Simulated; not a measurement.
# Tm2Cl2S2, r2SCAN +U with spin-orbit coupling: a self-consistent calculation at fixed positions

Program: an electronic-structure code (development build), plane waves with its own PAW datasets. The cell is a known structure type with other elements put in, at an estimated volume. It was generated, and needn't be a real material.

## Input

Lengths are in Å, energies in eV and positions fractional. Keys for the starting density, mixing and convergence are left out.

```yaml
crystal:
  lattice:
    - [4.246794, 0.0, 0.0]
    - [0.0, 4.246794, 0.0]
    - [0.0, 0.0, 7.095273]
  atoms:
    - { symbol: Tm, position: [0.25, 0.25, 0.17558], spin: 2, spin_axis: [-0.70104, -0.09599, -0.70664] }
    - { symbol: Tm, position: [0.75, 0.75, 0.82442], spin: 2, spin_axis: [-0.70104, -0.09599, -0.70664] }
    - { symbol: Cl, position: [0.25, 0.25, 0.62991] }
    - { symbol: Cl, position: [0.75, 0.75, 0.37009] }
    - { symbol: S, position: [0.75, 0.25, 0.0] }
    - { symbol: S, position: [0.25, 0.75, 0.0] }
kpoints:
  mp_grid: { grid: [4, 4, 3], shift: [0.0, 0.0, 0.0] }
magnetization:
  noncollinear: true
  spin_orbit: true
scf:
  occupations: { method: fermi_dirac }
hamiltonian:
  pseudopotentials: { kind: paw_fr }
  xc: r2scan
  hubbard:
    projectors: all-electron-ortho-atomic
    sites: [{ species: Tm, l: f, u_eff: 4.67 }]
basis:
  ecutwfc: 500
```

## Result

- Free energy: -29788.1127 eV per cell, -4964.6854 eV per atom (its zero depends on the PAW datasets)
- Energy extrapolated to zero smearing: -29788.1126 eV per cell
- Valence electrons: 72
- k-points at the start of the run: 26
- Spin: spinor wavefunctions
- Total spin moment of the cell: about (-2.7, -0.4, -2.7) μB

Electrons near each atom are the smooth valence density's integral over a sphere (radii in Å: Tm 1.40, Cl 1.28, S 1.32). The spheres may overlap, only waves up to 11 Å⁻¹ are summed, and the values aren't ionic charges. The spin moments are the program's own, under a smooth weight round each atom that overlaps its neighbours', so an atom can show some of a neighbour's spin and they needn't add up to the total.

| Atom | Electrons | Spin moment (x, y, z), μB |
|---|---|---|
| Tm 1 | 20.97 | -1.31, -0.18, -1.33 |
| Tm 2 | 20.97 | -1.31, -0.18, -1.33 |
| Cl 3 | 6.20 | 0.00, 0.00, 0.00 |
| Cl 4 | 6.20 | 0.00, 0.00, 0.00 |
| S 5 | 5.85 | -0.01, 0.00, -0.01 |
| S 6 | 5.85 | -0.01, 0.00, -0.01 |

Eigenvalues of the Hubbard occupation matrices (spin and orbital together):

- Tm 1 4f: 0.01 0.03 1.00 1.00 1.00 1.00 1.00 1.00 1.00 1.00 1.00 1.00 1.00 1.00
- Tm 2 4f: 0.01 0.03 1.00 1.00 1.00 1.00 1.00 1.00 1.00 1.00 1.00 1.00 1.00 1.00

Long-wave Fourier components of the smooth valence density, as its integral over the cell times exp(-iG·r), in electrons:

| h k l | d, Å | Re | Im |
|---|---|---|---|
| 0 0 1 | 7.095 | 20.9 | 0.00 |
| 0 1 1 | 3.644 | -24.1 | 0.00 |
| 0 1 -1 | 3.644 | 24.1 | 0.00 |
| 1 0 1 | 3.644 | -24.1 | 0.00 |
| 1 0 -1 | 3.644 | 24.1 | 0.00 |
| 0 0 2 | 3.548 | -13.5 | 0.00 |
| 1 1 0 | 3.003 | -32.7 | 0.00 |
| 1 -1 0 | 3.003 | 32.7 | 0.00 |
| 1 1 1 | 2.765 | -4.40 | 0.00 |
| 1 1 -1 | 2.765 | -4.40 | 0.00 |
| 1 -1 1 | 2.765 | 4.40 | 0.00 |
| 1 -1 -1 | 2.765 | 4.40 | 0.00 |
| 0 1 2 | 2.723 | -29.9 | 0.00 |
| 0 1 -2 | 2.723 | 29.9 | 0.00 |

This state isn't known to be the ground state. An open f shell has many self-consistent states, and a run often ends in a higher one.
